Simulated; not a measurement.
# Hf2Si2Se2, PBE: a self-consistent calculation at fixed positions

Program: an electronic-structure code (development build), plane waves with its own PAW datasets. The cell is strained, with displaced atoms. It was generated, and needn't be a real material.

## Input

Lengths are in Å, energies in eV and positions fractional. Keys for the starting density, mixing and convergence are left out.

```yaml
crystal:
  lattice:
    - [3.742266, -0.020364, -0.126301]
    - [-0.020364, 3.489662, 0.028259]
    - [-0.289483, 0.06477, 8.489565]
  atoms:
    - { symbol: Hf, position: [0.00423, 0.516425, 0.278961] }
    - { symbol: Hf, position: [0.547084, 0.977122, 0.739834] }
    - { symbol: Si, position: [0.973303, 0.924289, 0.013198] }
    - { symbol: Si, position: [0.554488, 0.497392, 0.021758] }
    - { symbol: Se, position: [0.004808, 0.500383, 0.591617] }
    - { symbol: Se, position: [0.492097, 0.920497, 0.417539] }
kpoints:
  mp_grid: { grid: [5, 5, 2], shift: [0.5, 0.5, 0.5] }
magnetization:
  spin_polarized: false
scf:
  occupations: { method: fermi_dirac }
  lower_state_search: "off"
hamiltonian:
  pseudopotentials: { kind: paw }
  xc: pbe
basis:
  ecutwfc: 420
```

## Result

- Free energy: -43655.9619 eV per cell, -7275.9937 eV per atom (its zero depends on the PAW datasets)
- Energy extrapolated to zero smearing: -43655.9309 eV per cell
- Valence electrons: 92
- k-points at the start of the run: 25
- Spin: not polarised

Electrons near each atom are the smooth valence density's integral over a sphere (radii in Å: Hf 1.40, Si 1.40, Se 1.40). The spheres may overlap, only waves up to 11 Å⁻¹ are summed, and the values aren't ionic charges.

| Atom | Electrons |
|---|---|
| Hf 1 | 24.10 |
| Hf 2 | 23.88 |
| Si 3 | 3.62 |
| Si 4 | 3.60 |
| Se 5 | 15.27 |
| Se 6 | 15.32 |

Long-wave Fourier components of the smooth valence density, as its integral over the cell times exp(-iG·r), in electrons:

| h k l | d, Å | Re | Im |
|---|---|---|---|
| 0 0 1 | 8.474 | -24.9 | 0.33 |
| 0 0 2 | 4.237 | -24.0 | 3.13 |
| 1 0 0 | 3.736 | 0.98 | 5.18 |
| 1 0 -1 | 3.507 | 4.21 | 25.9 |
| 0 1 0 | 3.489 | -1.75 | 11.2 |
| 1 0 1 | 3.336 | -7.70 | -22.4 |
| 0 1 1 | 3.244 | 4.87 | 20.0 |
| 0 1 -1 | 3.209 | 0.81 | -29.2 |
| 1 0 -2 | 2.901 | -1.91 | 6.38 |
| 0 0 3 | 2.825 | 14.8 | -2.77 |
| 0 1 2 | 2.714 | -4.90 | 8.30 |
| 1 0 2 | 2.713 | 0.25 | -14.5 |
| 0 1 -2 | 2.674 | 3.89 | -10.2 |
| 1 -1 0 | 2.563 | -46.7 | 9.48 |

This state isn't known to be the ground state.
